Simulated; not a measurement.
# Cr2Cl6, PBE +U: a self-consistent calculation at fixed positions

Program: an electronic-structure code (development build), plane waves with its own PAW datasets. The cell is a known structure type with other elements put in, at an estimated volume. It was generated, and needn't be a real material.

## Input

Lengths are in Å, energies in eV and positions fractional. Keys for the starting density, mixing and convergence are left out.

```yaml
crystal:
  lattice:
    - [6.192333, 0.0, 0.0]
    - [-3.096167, 5.362721, 0.0]
    - [-3.096167, 1.787574, 5.621015]
  atoms:
    - { symbol: Cr, position: [0.0, 0.0, 0.0] }
    - { symbol: Cr, position: [0.5, 0.5, 0.5] }
    - { symbol: Cl, position: [0.8838, 0.75, 0.75] }
    - { symbol: Cl, position: [0.25, 0.3838, 0.75] }
    - { symbol: Cl, position: [0.6162, 0.1162, 0.75] }
    - { symbol: Cl, position: [0.1162, 0.25, 0.25] }
    - { symbol: Cl, position: [0.75, 0.6162, 0.25] }
    - { symbol: Cl, position: [0.3838, 0.8838, 0.25] }
kpoints:
  mp_grid: { grid: [4, 4, 3], shift: [0.5, 0.5, 0.0] }
magnetization:
  spin_polarized: true
scf:
  occupations: { method: fermi_dirac }
hamiltonian:
  pseudopotentials: { kind: paw }
  xc: pbe
  hubbard:
    projectors: all-electron-ortho-atomic
    sites:
      - { species: Cr, l: d, u_eff: 5.71 }
      - { species: Cl, l: p, u_eff: 0.0 }
    v: [{ species: [Cr, Cl], l: [d, p], v: 1.18, r_cut: 2.904 }]
basis:
  ecutwfc: 420
```

## Result

- Free energy: -13236.0669 eV per cell, -1654.5084 eV per atom (its zero depends on the PAW datasets)
- Energy extrapolated to zero smearing: -13236.0666 eV per cell
- Valence electrons: 70
- k-points at the start of the run: 24 (the crystal's symmetry wasn't imposed)
- Spin: collinear
- Total spin moment of the cell: about 6.0 μB

Electrons near each atom are the smooth valence density's integral over a sphere (radii in Å: Cr 1.40, Cl 1.28). The spheres may overlap, only waves up to 11 Å⁻¹ are summed, and the values aren't ionic charges. The spin moments are the program's own, from other spheres that don't overlap.

| Atom | Electrons | Spin moment, μB |
|---|---|---|
| Cr 1 | 13.02 | 2.97 |
| Cr 2 | 13.02 | 2.97 |
| Cl 3 | 6.21 | -0.10 |
| Cl 4 | 6.21 | -0.10 |
| Cl 5 | 6.21 | -0.10 |
| Cl 6 | 6.21 | -0.10 |
| Cl 7 | 6.21 | -0.10 |
| Cl 8 | 6.21 | -0.10 |

Long-wave Fourier components of the smooth valence density, as its integral over the cell times exp(-iG·r), in electrons:

| h k l | d, Å | Re | Im |
|---|---|---|---|
| 0 1 1 | 4.525 | 25.8 | 0.00 |
| 1 -1 0 | 4.525 | 25.8 | 0.00 |
| 1 0 -1 | 4.525 | 25.8 | 0.00 |
| 0 1 -1 | 3.314 | 16.7 | 0.00 |
| 1 -1 -2 | 3.314 | 16.7 | 0.00 |
| 1 0 1 | 3.314 | 16.7 | 0.00 |
| 1 -2 -1 | 3.096 | 8.33 | 0.00 |
| 1 1 0 | 3.096 | 8.33 | 0.00 |
| 2 -1 -1 | 3.096 | 8.33 | 0.00 |
| 0 0 2 | 2.811 | -1.20 | 0.00 |
| 1 -2 -2 | 2.712 | 14.8 | 0.00 |
| 1 -2 0 | 2.712 | -14.8 | 0.00 |
| 1 1 1 | 2.712 | -14.8 | 0.00 |
| 1 1 -1 | 2.712 | 14.8 | 0.00 |

This state isn't known to be the ground state.
